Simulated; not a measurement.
# CeGe2Cr2P, r2SCAN: a self-consistent calculation at fixed positions

Program: an electronic-structure code (development build), plane waves with its own PAW datasets. The cell is a known structure type with other elements put in, at an estimated volume. It was generated, and needn't be a real material.

## Input

Lengths are in Å, energies in eV and positions fractional. Keys for the starting density, mixing and convergence are left out.

```yaml
crystal:
  lattice:
    - [4.268979, 0.0, 0.0]
    - [0.0, 4.268979, 0.0]
    - [0.0, 0.0, 5.622844]
  atoms:
    - { symbol: Ce, position: [0.0, 0.0, 0.0] }
    - { symbol: Ge, position: [0.5, 0.5, 0.224] }
    - { symbol: Ge, position: [0.5, 0.5, 0.776] }
    - { symbol: Cr, position: [0.0, 0.5, 0.5] }
    - { symbol: Cr, position: [0.5, 0.0, 0.5] }
    - { symbol: P, position: [0.0, 0.0, 0.5] }
kpoints:
  mp_grid: { grid: [4, 4, 3], shift: [0.0, 0.0, 0.0] }
magnetization:
  spin_polarized: false
scf:
  occupations: { method: cold, width: 0.0878 }
  lower_state_search: standard
hamiltonian:
  pseudopotentials: { kind: paw }
  xc: r2scan
basis:
  ecutwfc: 500
```

## Result

- Free energy: -22721.8453 eV per cell, -3786.9742 eV per atom (its zero depends on the PAW datasets)
- Energy extrapolated to zero smearing: -22721.8437 eV per cell
- Valence electrons: 73
- k-points at the start of the run: 12
- Spin: not polarised

Electrons near each atom are the smooth valence density's integral over a sphere (radii in Å: Ce 1.40, Ge 1.40, Cr 1.40, P 1.39). The spheres may overlap, only waves up to 11 Å⁻¹ are summed, and the values aren't ionic charges.

| Atom | Electrons |
|---|---|
| Ce 1 | 9.27 |
| Ge 2 | 13.14 |
| Ge 3 | 13.14 |
| Cr 4 | 13.87 |
| Cr 5 | 13.87 |
| P 6 | 5.65 |

Long-wave Fourier components of the smooth valence density, as its integral over the cell times exp(-iG·r), in electrons:

| h k l | d, Å | Re | Im |
|---|---|---|---|
| 0 0 1 | 5.623 | -15.6 | 0.00 |
| 0 1 0 | 4.269 | -12.6 | 0.00 |
| 1 0 0 | 4.269 | -12.6 | 0.00 |
| 0 1 1 | 3.400 | -0.20 | 0.00 |
| 0 1 -1 | 3.400 | -0.20 | 0.00 |
| 1 0 1 | 3.400 | -0.20 | 0.00 |
| 1 0 -1 | 3.400 | -0.20 | 0.00 |
| 1 1 0 | 3.019 | 6.88 | 0.00 |
| 1 -1 0 | 3.019 | 6.88 | 0.00 |
| 0 0 2 | 2.811 | 5.74 | 0.00 |
| 1 1 1 | 2.660 | 22.4 | 0.00 |
| 1 1 -1 | 2.660 | 22.4 | 0.00 |
| 1 -1 1 | 2.660 | 22.4 | 0.00 |
| 1 -1 -1 | 2.660 | 22.4 | 0.00 |

This state isn't known to be the ground state.
